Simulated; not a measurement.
# TaSe2Pb, PBE: a self-consistent calculation at fixed positions

Program: an electronic-structure code (development build), plane waves with its own PAW datasets. The cell is disordered. It was generated, and needn't be a real material.

## Input

Lengths are in Å, energies in eV and positions fractional. Keys for the starting density, mixing and convergence are left out.

```yaml
crystal:
  lattice:
    - [3.740429, -0.652367, -0.398584]
    - [-0.127185, 5.023411, -0.015359]
    - [0.994869, 0.637028, 5.256794]
  atoms:
    - { symbol: Ta, position: [0.780211, 0.0274, 0.113862] }
    - { symbol: Se, position: [0.378659, 0.478734, 0.121747] }
    - { symbol: Se, position: [0.600348, 0.669269, 0.636983] }
    - { symbol: Pb, position: [0.242098, 0.122027, 0.58583] }
kpoints:
  mp_grid: { grid: [5, 4, 4], shift: [0.5, 0.0, 0.5] }
magnetization:
  spin_polarized: false
scf:
  occupations: { method: fermi_dirac }
  lower_state_search: "off"
hamiltonian:
  pseudopotentials: { kind: paw }
  xc: pbe
basis:
  ecutwfc: 420
```

## Result

- Free energy: -32774.7850 eV per cell, -8193.6963 eV per atom (its zero depends on the PAW datasets)
- Energy extrapolated to zero smearing: -32774.7217 eV per cell
- Valence electrons: 59
- k-points at the start of the run: 40
- Spin: not polarised

Electrons near each atom are the smooth valence density's integral over a sphere (radii in Å: Ta 1.40, Se 1.40, Pb 1.40). The spheres may overlap, only waves up to 11 Å⁻¹ are summed, and the values aren't ionic charges.

| Atom | Electrons |
|---|---|
| Ta 1 | 10.72 |
| Se 2 | 14.94 |
| Se 3 | 14.93 |
| Pb 4 | 12.03 |

Long-wave Fourier components of the smooth valence density, as the integral over the cell of the density times exp(-iG·r), in electrons:

| h k l | d, Å | Re | Im |
|---|---|---|---|
| 0 0 1 | 5.337 | -1.00 | 0.02 |
| 0 1 0 | 4.890 | -2.83 | 1.00 |
| 0 1 1 | 3.852 | -11.6 | -1.86 |
| 1 0 0 | 3.732 | -16.7 | -2.47 |
| 0 1 -1 | 3.400 | 2.35 | -5.83 |
| 1 -1 0 | 3.309 | 25.8 | 13.1 |
| 1 0 1 | 3.184 | -1.24 | 0.02 |
| 1 0 -1 | 2.946 | 2.72 | 3.16 |
| 1 -1 -1 | 2.826 | -11.7 | 6.23 |
| 1 -1 1 | 2.798 | 2.87 | 13.9 |
| 1 1 0 | 2.712 | 2.66 | -1.94 |
| 0 0 2 | 2.668 | 2.69 | -31.2 |
| 1 1 1 | 2.555 | 28.1 | 10.9 |
| 0 1 2 | 2.476 | 5.39 | 1.90 |

This state isn't known to be the ground state.
